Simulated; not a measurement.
# O8Br2Cs2N, PBEsol: a self-consistent calculation at fixed positions

Program: an electronic-structure code (development build), plane waves with its own PAW datasets. The cell is a crystal's, with a point defect. It was generated, and needn't be a real material.

## Input

Lengths are in Å, energies in eV and positions fractional. Keys for the starting density, mixing and convergence are left out.

```yaml
crystal:
  lattice:
    - [-0.011461, 5.93186, -0.053155]
    - [5.761699, -0.011461, -0.004523]
    - [2.880947, 3.028693, -7.791259]
  atoms:
    - { symbol: O, position: [0.678463, 0.430252, 0.119081] }
    - { symbol: O, position: [0.175525, 0.456274, 0.633036] }
    - { symbol: O, position: [0.220644, 0.448799, 0.123789] }
    - { symbol: O, position: [0.190519, 0.928893, 0.614648] }
    - { symbol: O, position: [0.089023, 0.799994, 0.37477] }
    - { symbol: O, position: [0.555763, 0.786209, 0.882414] }
    - { symbol: O, position: [0.542631, 0.807848, 0.378412] }
    - { symbol: O, position: [0.57014, 0.337919, 0.865415] }
    - { symbol: Br, position: [0.506002, 0.512706, 0.992913] }
    - { symbol: Br, position: [0.25156, 0.757544, 0.493222] }
    - { symbol: Cs, position: [0.997967, 0.994577, 0.998947] }
    - { symbol: Cs, position: [0.743941, 0.26144, 0.494574] }
    - { symbol: "N", position: [0.367815, 0.611516, 0.753301] }
kpoints:
  mp_grid: { grid: [3, 4, 3], shift: [0.0, 0.5, 0.0] }
magnetization:
  spin_polarized: false
scf:
  occupations: { method: fermi_dirac }
  lower_state_search: "off"
hamiltonian:
  pseudopotentials: { kind: paw }
  xc: pbesol
basis:
  ecutwfc: 420
```

## Result

- Free energy: -21486.5299 eV per cell, -1652.8100 eV per atom (its zero depends on the PAW datasets)
- Energy extrapolated to zero smearing: -21486.4164 eV per cell
- Valence electrons: 85
- k-points at the start of the run: 18
- Spin: not polarised

Electrons near each atom are the smooth valence density's integral over a sphere (radii in Å: O 0.95, Br 1.40, Cs 1.40, N 1.02). The spheres may overlap, only waves up to 11 Å⁻¹ are summed, and the values aren't ionic charges.

| Atom | Electrons |
|---|---|
| O 1 | 5.60 |
| O 2 | 5.58 |
| O 3 | 5.70 |
| O 4 | 5.68 |
| O 5 | 5.71 |
| O 6 | 5.85 |
| O 7 | 5.70 |
| O 8 | 5.61 |
| Br 9 | 9.47 |
| Br 10 | 9.23 |
| Cs 11 | 6.67 |
| Cs 12 | 6.67 |
| N 13 | 4.24 |

Long-wave Fourier components of the smooth valence density, as its integral over the cell times exp(-iG·r), in electrons:

| h k l | d, Å | Re | Im |
|---|---|---|---|
| 0 0 1 | 7.761 | 0.11 | 4.74 |
| 1 0 1 | 5.574 | -3.42 | 3.89 |
| 1 0 0 | 5.508 | -9.68 | -9.47 |
| 0 1 1 | 5.404 | -8.80 | -9.45 |
| 0 1 0 | 5.399 | -10.9 | 10.0 |
| 1 -1 0 | 4.141 | -0.96 | 3.46 |
| 1 1 1 | 4.125 | 1.13 | 3.96 |
| 1 0 2 | 3.934 | -8.67 | -8.79 |
| 0 0 2 | 3.881 | 13.0 | 1.08 |
| 1 0 -1 | 3.865 | -13.6 | 14.1 |
| 0 1 2 | 3.853 | -8.18 | 9.45 |
| 0 1 -1 | 3.847 | -10.1 | -7.20 |
| 1 -1 1 | 3.671 | 14.5 | 2.33 |
| 1 1 2 | 3.663 | 14.9 | -1.20 |

This state isn't known to be the ground state.
